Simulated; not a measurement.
# Ti6Si2, a composed functional: a self-consistent calculation at fixed positions

Program: an electronic-structure code (development build), plane waves with its own PAW datasets. The cell is a known structure type with other elements put in, at an estimated volume. It was generated, and needn't be a real material.

## Input

Lengths are in Å, energies in eV and positions fractional. Keys for the starting density, mixing and convergence are left out.

```yaml
crystal:
  lattice:
    - [5.007969, 0.0, 0.0]
    - [0.0, 5.007969, 0.0]
    - [0.0, 0.0, 5.007969]
  atoms:
    - { symbol: Ti, position: [0.25, 0.0, 0.5] }
    - { symbol: Ti, position: [0.5, 0.75, 0.0] }
    - { symbol: Ti, position: [0.75, 0.0, 0.5] }
    - { symbol: Ti, position: [0.5, 0.25, 0.0] }
    - { symbol: Ti, position: [0.0, 0.5, 0.75] }
    - { symbol: Ti, position: [0.0, 0.5, 0.25] }
    - { symbol: Si, position: [0.0, 0.0, 0.0] }
    - { symbol: Si, position: [0.5, 0.5, 0.5] }
kpoints:
  mp_grid: { grid: [2, 2, 2], shift: [0, 0, 0] }
magnetization:
  spin_polarized: false
scf:
  occupations: { method: fermi_dirac, width: 0.0101 }
hamiltonian:
  pseudopotentials: { kind: paw }
  xc: { preset: r2scan0, exx: 0.198 }
basis:
  ecutwfc: 500
```

## Result

The hybrid ran on the mesh above. Its free energy and density were then corrected to a 4×4×4 mesh, by adding the change that an r2SCAN run showed between the two meshes.

- Free energy: -16300.1177 eV per cell, -2037.5147 eV per atom (its zero depends on the PAW datasets)
- Valence electrons: 80
- k-points at the start of the run: 4
- Spin: not polarised

Electrons near each atom are the smooth valence density's integral over a sphere (radii in Å: Ti 1.40, Si 1.40). The spheres may overlap, only waves up to 11 Å⁻¹ are summed, and the values aren't ionic charges.

| Atom | Electrons |
|---|---|
| Ti 1 | 11.04 |
| Ti 2 | 11.04 |
| Ti 3 | 11.04 |
| Ti 4 | 11.04 |
| Ti 5 | 11.04 |
| Ti 6 | 11.04 |
| Si 7 | 3.53 |
| Si 8 | 3.53 |

Long-wave Fourier components of the smooth valence density, as the integral over the cell of the density times exp(-iG·r), in electrons:

| h k l | d, Å | Re | Im |
|---|---|---|---|
| 0 1 1 | 3.541 | -13.2 | 0.00 |
| 0 1 -1 | 3.541 | -13.2 | 0.00 |
| 1 0 1 | 3.541 | -13.2 | 0.00 |
| 1 0 -1 | 3.541 | -13.2 | 0.00 |
| 1 1 0 | 3.541 | -13.2 | 0.00 |
| 1 -1 0 | 3.541 | -13.2 | 0.00 |
| 0 0 2 | 2.504 | 13.4 | 0.00 |
| 0 2 0 | 2.504 | 13.4 | 0.00 |
| 2 0 0 | 2.504 | 13.4 | 0.00 |
| 0 1 2 | 2.240 | 21.8 | 0.00 |
| 0 1 -2 | 2.240 | 21.8 | 0.00 |
| 0 2 1 | 2.240 | -21.8 | 0.00 |
| 0 2 -1 | 2.240 | -21.8 | 0.00 |
| 1 0 2 | 2.240 | -21.8 | 0.00 |

This state isn't known to be the ground state.
